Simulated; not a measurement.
# Cu2Te2, r2SCAN +U: a self-consistent calculation at fixed positions

Program: an electronic-structure code (development build), plane waves with its own PAW datasets. The cell is a slab in vacuum. It was generated, and needn't be a real material.

## Input

Lengths are in Å, energies in eV and positions fractional. Keys for the starting density, mixing and convergence are left out.

```yaml
crystal:
  lattice:
    - [6.714868, 0.0, 0.0]
    - [0.087845, -4.943029, 0.0]
    - [0.0, 0.0, 14.341562]
  atoms:
    - { symbol: Cu, position: [0.448719, 0.790869, 0.140935], spin: -3.0 }
    - { symbol: Cu, position: [0.540892, 0.29492, 0.146926], spin: 3.0 }
    - { symbol: Te, position: [0.222287, 0.161982, 0.03248], spin: 0.6 }
    - { symbol: Te, position: [0.773372, 0.68365, 0.041433], spin: 0.6 }
kpoints:
  mp_grid: { grid: [3, 4, 1], shift: [0.0, 0.0, 0.0] }
magnetization:
  spin_polarized: true
scf:
  occupations: { method: gaussian, width: 0.047 }
  lower_state_search: "off"
hamiltonian:
  pseudopotentials: { kind: paw }
  xc: r2scan
  hubbard:
    projectors: all-electron-ortho-atomic
    sites: [{ species: Cu, l: d, u_eff: 3.87 }]
basis:
  ecutwfc: 500
```

## Result

- Free energy: -27247.7533 eV per cell, -6811.9383 eV per atom (its zero depends on the PAW datasets)
- Valence electrons: 70
- Spin: collinear
- Total spin moment of the cell: about 0.7 μB

Electrons near each atom are the smooth valence density's integral over a sphere (radii in Å: Cu 1.40, Te 1.40). The spheres may overlap, only waves up to 11 Å⁻¹ are summed, and the values aren't ionic charges. The spin moments are the program's own, from other spheres that don't overlap.

| Atom | Electrons | Spin moment, μB |
|---|---|---|
| Cu 1 | 18.24 | 0.02 |
| Cu 2 | 18.17 | 0.01 |
| Te 3 | 13.85 | 0.15 |
| Te 4 | 13.87 | 0.17 |

Long-wave Fourier components of the smooth valence density, as its integral over the cell times exp(-iG·r), in electrons:

| h k l | d, Å | Re | Im |
|---|---|---|---|
| 0 0 1 | 14.342 | 53.5 | -36.5 |
| 0 0 2 | 7.171 | 17.1 | -47.8 |
| 1 0 0 | 6.714 | -29.6 | -1.05 |
| 1 0 1 | 6.080 | -16.6 | 24.4 |
| 1 0 -1 | 6.080 | -16.7 | -26.3 |
| 0 1 0 | 4.943 | 1.11 | 0.94 |
| 1 0 2 | 4.901 | 11.3 | 29.1 |
| 1 0 -2 | 4.901 | 11.0 | -30.4 |
| 0 0 3 | 4.780 | -11.6 | -30.3 |
| 0 1 1 | 4.673 | 1.91 | 1.58 |
| 0 1 -1 | 4.673 | 0.90 | 0.79 |
| 0 1 2 | 4.070 | 3.66 | 1.48 |
| 0 1 -2 | 4.070 | 0.18 | 1.04 |
| 1 1 0 | 4.015 | -10.4 | -13.0 |

This state isn't known to be the ground state.
